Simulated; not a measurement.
# S7NaP2In, PBE with spin-orbit coupling: a self-consistent calculation at fixed positions

Program: an electronic-structure code (development build), plane waves with its own PAW datasets. The cell is a known structure type with other elements put in, then strained and with its atoms displaced. It was generated, and needn't be a real material.

## Input

Lengths are in Å, energies in eV and positions fractional. Keys for the starting density, mixing and convergence are left out.

```yaml
crystal:
  lattice:
    - [4.270683, 4.8657, -0.005764]
    - [4.280739, -4.874527, -0.000102]
    - [0.959589, 0.002558, -6.088938]
  atoms:
    - { symbol: S, position: [0.711202, 0.60729, 0.26018] }
    - { symbol: S, position: [0.349712, 0.278088, 0.71607] }
    - { symbol: S, position: [0.868445, 0.470415, 0.838033] }
    - { symbol: S, position: [0.51024, 0.069149, 0.206835] }
    - { symbol: Na, position: [0.919098, 0.087059, 0.537134] }
    - { symbol: P, position: [0.991572, 0.658937, 0.103525] }
    - { symbol: P, position: [0.33761, 0.06417, 0.966516] }
    - { symbol: In, position: [0.538447, 0.491665, 0.006569] }
    - { symbol: S, position: [0.019999, 0.932406, 0.986933] }
    - { symbol: S, position: [0.162854, 0.512075, 0.27445] }
    - { symbol: S, position: [0.426285, 0.823399, 0.750482] }
kpoints:
  mp_grid: { grid: [3, 3, 3], shift: [0.0, 0.0, 0.5] }
magnetization:
  noncollinear: true
  spin_orbit: true
scf:
  occupations: { method: fermi_dirac, width: 0.0155 }
hamiltonian:
  pseudopotentials: { kind: paw_fr }
  xc: pbe
basis:
  ecutwfc: 420
```

## Result

- Free energy: -14911.9508 eV per cell, -1355.6319 eV per atom (its zero depends on the PAW datasets)
- Energy extrapolated to zero smearing: -14911.9508 eV per cell
- Valence electrons: 74
- k-points at the start of the run: 14
- Spin: spinor wavefunctions, with every site's spin moment under 0.01 μB

Electrons near each atom are the smooth valence density's integral over a sphere (radii in Å: S 1.32, Na 1.40, P 1.39, In 1.40). The spheres may overlap, only waves up to 11 Å⁻¹ are summed, and the values aren't ionic charges.

| Atom | Electrons |
|---|---|
| S 1 | 5.83 |
| S 2 | 5.51 |
| S 3 | 5.41 |
| S 4 | 5.46 |
| Na 5 | 8.08 |
| P 6 | 6.24 |
| P 7 | 5.66 |
| In 8 | 11.79 |
| S 9 | 5.87 |
| S 10 | 5.58 |
| S 11 | 5.27 |

Long-wave Fourier components of the smooth valence density, as its integral over the cell times exp(-iG·r), in electrons:

| h k l | d, Å | Re | Im |
|---|---|---|---|
| 0 1 0 | 6.388 | -6.34 | -0.86 |
| 1 0 0 | 6.374 | -4.72 | 1.26 |
| 0 0 1 | 6.088 | 16.6 | -0.08 |
| 1 -1 0 | 4.870 | 8.57 | -7.16 |
| 0 1 1 | 4.691 | -6.34 | 10.9 |
| 1 0 1 | 4.690 | -7.03 | -2.21 |
| 1 1 0 | 4.223 | 4.43 | -3.15 |
| 0 1 -1 | 4.169 | -15.2 | 0.41 |
| 1 0 -1 | 4.163 | -13.3 | -0.66 |
| 1 -1 1 | 3.805 | 2.27 | -14.4 |
| 1 -1 -1 | 3.801 | 5.47 | -17.5 |
| 1 1 1 | 3.756 | 7.66 | 1.96 |
| 1 1 -1 | 3.241 | -4.44 | -5.31 |
| 0 2 0 | 3.194 | 16.9 | -7.19 |

This state isn't known to be the ground state.
